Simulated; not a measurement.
# NBiCa3, PBE: a self-consistent calculation at fixed positions

Program: an electronic-structure code (development build), plane waves with its own PAW datasets. The cell is a slab in vacuum. It was generated, and needn't be a real material.

## Input

Lengths are in Å, energies in eV and positions fractional. Keys for the starting density, mixing and convergence are left out.

```yaml
crystal:
  lattice:
    - [4.881379, 0.0, 0.0]
    - [0.078254, -4.961454, 0.0]
    - [0.0, 0.0, 19.50426757]
  atoms:
    - { symbol: "N", position: [0.517209, 0.47329, 0.43520277] }
    - { symbol: Bi, position: [0.981162, 0.990822, 0.56479723] }
    - { symbol: Ca, position: [0.512859, 0.982467, 0.43732878] }
    - { symbol: Ca, position: [0.033166, 0.48751, 0.43963315] }
    - { symbol: Ca, position: [0.487559, 0.483473, 0.56055825] }
kpoints:
  mp_grid: { grid: [4, 4, 1], shift: [0.0, 0.0, 0.0] }
magnetization:
  spin_polarized: false
scf:
  occupations: { method: fermi_dirac }
hamiltonian:
  pseudopotentials: { kind: paw }
  xc: pbe
basis:
  ecutwfc: 420
```

## Result

- Free energy: -18233.9188 eV per cell, -3646.7838 eV per atom (its zero depends on the PAW datasets)
- Energy extrapolated to zero smearing: -18233.9106 eV per cell
- Valence electrons: 50
- k-points at the start of the run: 10
- Spin: not polarised

Electrons near each atom are the smooth valence density's integral over a sphere (radii in Å: N 1.02, Bi 1.40, Ca 1.40). The spheres may overlap, only waves up to 11 Å⁻¹ are summed, and the values aren't ionic charges.

| Atom | Electrons |
|---|---|
| N 1 | 4.66 |
| Bi 2 | 12.91 |
| Ca 3 | 8.48 |
| Ca 4 | 8.52 |
| Ca 5 | 8.42 |

Long-wave Fourier components of the smooth valence density, as its integral over the cell times exp(-iG·r), in electrons:

| h k l | d, Å | Re | Im |
|---|---|---|---|
| 0 0 1 | 19.504 | -45.4 | 0.17 |
| 0 0 2 | 9.752 | 33.1 | -0.12 |
| 0 0 3 | 6.501 | -16.7 | -0.23 |
| 0 1 0 | 4.962 | -0.54 | -0.67 |
| 1 0 0 | 4.881 | -0.79 | 0.33 |
| 0 0 4 | 4.876 | 0.12 | 0.73 |
| 0 1 1 | 4.808 | 0.43 | 4.32 |
| 0 1 -1 | 4.808 | 0.85 | -3.08 |
| 1 0 1 | 4.735 | 0.34 | 3.61 |
| 1 0 -1 | 4.735 | 1.23 | -4.16 |
| 0 1 2 | 4.422 | -0.50 | -6.83 |
| 0 1 -2 | 4.422 | -1.21 | 5.89 |
| 1 0 2 | 4.365 | 0.05 | -6.51 |
| 1 0 -2 | 4.365 | -1.53 | 6.78 |

This state isn't known to be the ground state.
